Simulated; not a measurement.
# Pt4Ba4, r2SCAN: a self-consistent calculation at fixed positions

Program: an electronic-structure code (development build), plane waves with its own PAW datasets. The cell is a slab in vacuum. It was generated, and needn't be a real material.

## Input

Lengths are in Å, energies in eV and positions fractional. Keys for the starting density, mixing and convergence are left out.

```yaml
crystal:
  lattice:
    - [4.985496, 0.0, 0.0]
    - [0.223347, 5.244, 0.0]
    - [0.0, 0.0, 20.9459]
  atoms:
    - { symbol: Pt, position: [0.085129, 0.003531, 0.033166] }
    - { symbol: Pt, position: [0.543607, 0.013184, 0.255915] }
    - { symbol: Pt, position: [0.0688, 0.509402, 0.038083] }
    - { symbol: Pt, position: [0.54225, 0.526146, 0.25092] }
    - { symbol: Ba, position: [0.551727, 0.25369, 0.109891] }
    - { symbol: Ba, position: [0.023949, 0.287594, 0.324327] }
    - { symbol: Ba, position: [0.043271, 0.762839, 0.181786] }
    - { symbol: Ba, position: [0.500923, 0.806514, 0.396464] }
kpoints:
  mp_grid: { grid: [4, 4, 1], shift: [0.0, 0.0, 0.0] }
magnetization:
  spin_polarized: false
scf:
  occupations: { method: gaussian, width: 0.0261 }
  lower_state_search: "off"
hamiltonian:
  pseudopotentials: { kind: paw }
  xc: r2scan
basis:
  ecutwfc: 500
```

## Result

- Free energy: -74007.3598 eV per cell, -9250.9200 eV per atom (its zero depends on the PAW datasets)
- Energy extrapolated to zero smearing: -74007.3559 eV per cell
- Valence electrons: 112
- k-points at the start of the run: 10
- Spin: not polarised

Electrons near each atom are the smooth valence density's integral over a sphere (radii in Å: Pt 1.40, Ba 1.40). The spheres may overlap, only waves up to 11 Å⁻¹ are summed, and the values aren't ionic charges.

| Atom | Electrons |
|---|---|
| Pt 1 | 16.89 |
| Pt 2 | 17.10 |
| Pt 3 | 16.91 |
| Pt 4 | 17.10 |
| Ba 5 | 7.40 |
| Ba 6 | 7.42 |
| Ba 7 | 7.42 |
| Ba 8 | 7.35 |

Long-wave Fourier components of the smooth valence density, as the integral over the cell of the density times exp(-iG·r), in electrons:

| h k l | d, Å | Re | Im |
|---|---|---|---|
| 0 0 1 | 20.946 | 33.5 | -73.1 |
| 0 0 2 | 10.473 | -10.6 | -13.1 |
| 0 0 3 | 6.982 | 27.2 | 1.81 |
| 0 1 0 | 5.244 | 1.27 | 1.45 |
| 0 0 4 | 5.237 | 34.4 | -25.4 |
| 0 1 1 | 5.087 | -0.17 | -3.76 |
| 0 1 -1 | 5.087 | -2.49 | -3.60 |
| 1 0 0 | 4.981 | -2.30 | -6.47 |
| 1 0 1 | 4.846 | 29.8 | 6.91 |
| 1 0 -1 | 4.846 | 22.2 | -31.6 |
| 0 1 2 | 4.689 | -0.50 | 1.50 |
| 0 1 -2 | 4.689 | 3.16 | -3.28 |
| 1 0 2 | 4.498 | 36.0 | -29.7 |
| 1 0 -2 | 4.498 | 45.6 | -5.69 |

This state isn't known to be the ground state.
